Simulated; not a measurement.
# F12Ti2Ag2, PBE: a self-consistent calculation at fixed positions

Program: an electronic-structure code (development build), plane waves with its own PAW datasets. The cell is a slab in vacuum. It was generated, and needn't be a real material.

## Input

Lengths are in Å, energies in eV and positions fractional. Keys for the starting density, mixing and convergence are left out.

```yaml
crystal:
  lattice:
    - [5.452289, 0.0, 0.0]
    - [-2.521355, -4.568771, 0.0]
    - [0.0, 0.0, 24.92100938]
  atoms:
    - { symbol: F, position: [0.759446, 0.564885, 0.33233154] }
    - { symbol: F, position: [0.129711, 0.260721, 0.51755411] }
    - { symbol: F, position: [0.497032, 0.194183, 0.43943781] }
    - { symbol: F, position: [0.872928, 0.949831, 0.6315163] }
    - { symbol: Ti, position: [0.809086, 0.236286, 0.48358703] }
    - { symbol: Ti, position: [0.173522, 0.935103, 0.66809849] }
    - { symbol: F, position: [0.203967, 0.245147, 0.33380481] }
    - { symbol: F, position: [0.563293, 0.940604, 0.52413524] }
    - { symbol: F, position: [0.063844, 0.551302, 0.43675837] }
    - { symbol: F, position: [0.435281, 0.235268, 0.62250116] }
    - { symbol: F, position: [0.464936, 0.836237, 0.33190152] }
    - { symbol: F, position: [0.800943, 0.523189, 0.52741182] }
    - { symbol: F, position: [0.831602, 0.923358, 0.43330279] }
    - { symbol: F, position: [0.158676, 0.635411, 0.62829007] }
    - { symbol: Ag, position: [0.11135, 0.861964, 0.38979755] }
    - { symbol: Ag, position: [0.486986, 0.561939, 0.57889943] }
kpoints:
  mp_grid: { grid: [4, 4, 1], shift: [0.0, 0.0, 0.0] }
magnetization:
  spin_polarized: false
scf:
  occupations: { method: fermi_dirac }
hamiltonian:
  pseudopotentials: { kind: paw }
  xc: pbe
basis:
  ecutwfc: 420
```

## Result

- Free energy: -29875.5535 eV per cell, -1867.2221 eV per atom (its zero depends on the PAW datasets)
- Energy extrapolated to zero smearing: -29875.2788 eV per cell
- Valence electrons: 146
- k-points at the start of the run: 10
- Spin: not polarised

Electrons near each atom are the smooth valence density's integral over a sphere (radii in Å: F 0.96, Ti 1.40, Ag 1.40). The spheres may overlap, only waves up to 11 Å⁻¹ are summed, and the values aren't ionic charges.

| Atom | Electrons |
|---|---|
| F 1 | 6.40 |
| F 2 | 6.69 |
| F 3 | 6.66 |
| F 4 | 6.65 |
| Ti 5 | 12.00 |
| Ti 6 | 11.38 |
| F 7 | 6.41 |
| F 8 | 6.73 |
| F 9 | 6.74 |
| F 10 | 6.74 |
| F 11 | 6.38 |
| F 12 | 6.71 |
| F 13 | 6.67 |
| F 14 | 6.68 |
| Ag 15 | 17.91 |
| Ag 16 | 18.08 |

Long-wave Fourier components of the smooth valence density, as the integral over the cell of the density times exp(-iG·r), in electrons:

| h k l | d, Å | Re | Im |
|---|---|---|---|
| 0 0 1 | 24.921 | -114 | -2.52 |
| 0 0 2 | 12.460 | 42.0 | 1.30 |
| 0 0 3 | 8.307 | 17.0 | 2.57 |
| 0 0 4 | 6.230 | -31.3 | -3.79 |
| 0 0 5 | 4.984 | 10.7 | -0.82 |
| 1 0 0 | 4.774 | 4.98 | -8.53 |
| 1 0 1 | 4.688 | 1.04 | -6.71 |
| 1 0 -1 | 4.688 | -6.74 | 8.54 |
| 1 -1 0 | 4.589 | 7.39 | -14.5 |
| 0 1 0 | 4.569 | 5.78 | 10.1 |
| 1 -1 1 | 4.513 | -7.27 | 13.0 |
| 1 -1 -1 | 4.513 | 0.70 | 0.54 |
| 0 1 1 | 4.494 | 0.26 | -6.83 |
| 0 1 -1 | 4.494 | -2.56 | -0.65 |

This state isn't known to be the ground state.
